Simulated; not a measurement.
# ClPd3, LDA: a self-consistent calculation at fixed positions

Program: an electronic-structure code (development build), plane waves with its own PAW datasets. The cell is a known structure type with other elements put in, at an estimated volume. It was generated, and needn't be a real material.

## Input

Lengths are in Å, energies in eV and positions fractional. Keys for the starting density, mixing and convergence are left out.

```yaml
crystal:
  lattice:
    - [3.934401, 0.0, 0.0]
    - [0.0, 3.934401, 0.0]
    - [0.0, 0.0, 3.934401]
  atoms:
    - { symbol: Cl, position: [0.0, 0.0, 0.0] }
    - { symbol: Pd, position: [0.0, 0.5, 0.5] }
    - { symbol: Pd, position: [0.5, 0.0, 0.5] }
    - { symbol: Pd, position: [0.5, 0.5, 0.0] }
kpoints:
  mp_grid: { grid: [5, 5, 5], shift: [0.0, 0.0, 0.0] }
magnetization:
  spin_polarized: false
scf:
  occupations: { method: fermi_dirac }
  lower_state_search: "off"
hamiltonian:
  pseudopotentials: { kind: paw }
  xc: lda
basis:
  ecutwfc: 420
```

## Result

- Free energy: -21576.2162 eV per cell, -5394.0541 eV per atom (its zero depends on the PAW datasets)
- Energy extrapolated to zero smearing: -21576.1150 eV per cell
- Valence electrons: 61
- k-points at the start of the run: 10
- Spin: not polarised

Electrons near each atom are the smooth valence density's integral over a sphere (radii in Å: Cl 1.28, Pd 1.40). The spheres may overlap, only waves up to 11 Å⁻¹ are summed, and the values aren't ionic charges.

| Atom | Electrons |
|---|---|
| Cl 1 | 6.18 |
| Pd 2 | 17.27 |
| Pd 3 | 17.27 |
| Pd 4 | 17.27 |

Long-wave Fourier components of the smooth valence density, as its integral over the cell times exp(-iG·r), in electrons:

| h k l | d, Å | Re | Im |
|---|---|---|---|
| 0 0 1 | 3.934 | -9.26 | 0.00 |
| 0 1 0 | 3.934 | -9.26 | 0.00 |
| 1 0 0 | 3.934 | -9.26 | 0.00 |
| 0 1 1 | 2.782 | -7.86 | 0.00 |
| 0 1 -1 | 2.782 | -7.86 | 0.00 |
| 1 0 1 | 2.782 | -7.86 | 0.00 |
| 1 0 -1 | 2.782 | -7.86 | 0.00 |
| 1 1 0 | 2.782 | -7.86 | 0.00 |
| 1 -1 0 | 2.782 | -7.86 | 0.00 |
| 1 1 1 | 2.272 | 28.5 | 0.00 |
| 1 1 -1 | 2.272 | 28.5 | 0.00 |
| 1 -1 1 | 2.272 | 28.5 | 0.00 |
| 1 -1 -1 | 2.272 | 28.5 | 0.00 |
| 0 0 2 | 1.967 | 23.0 | 0.00 |

This state isn't known to be the ground state.
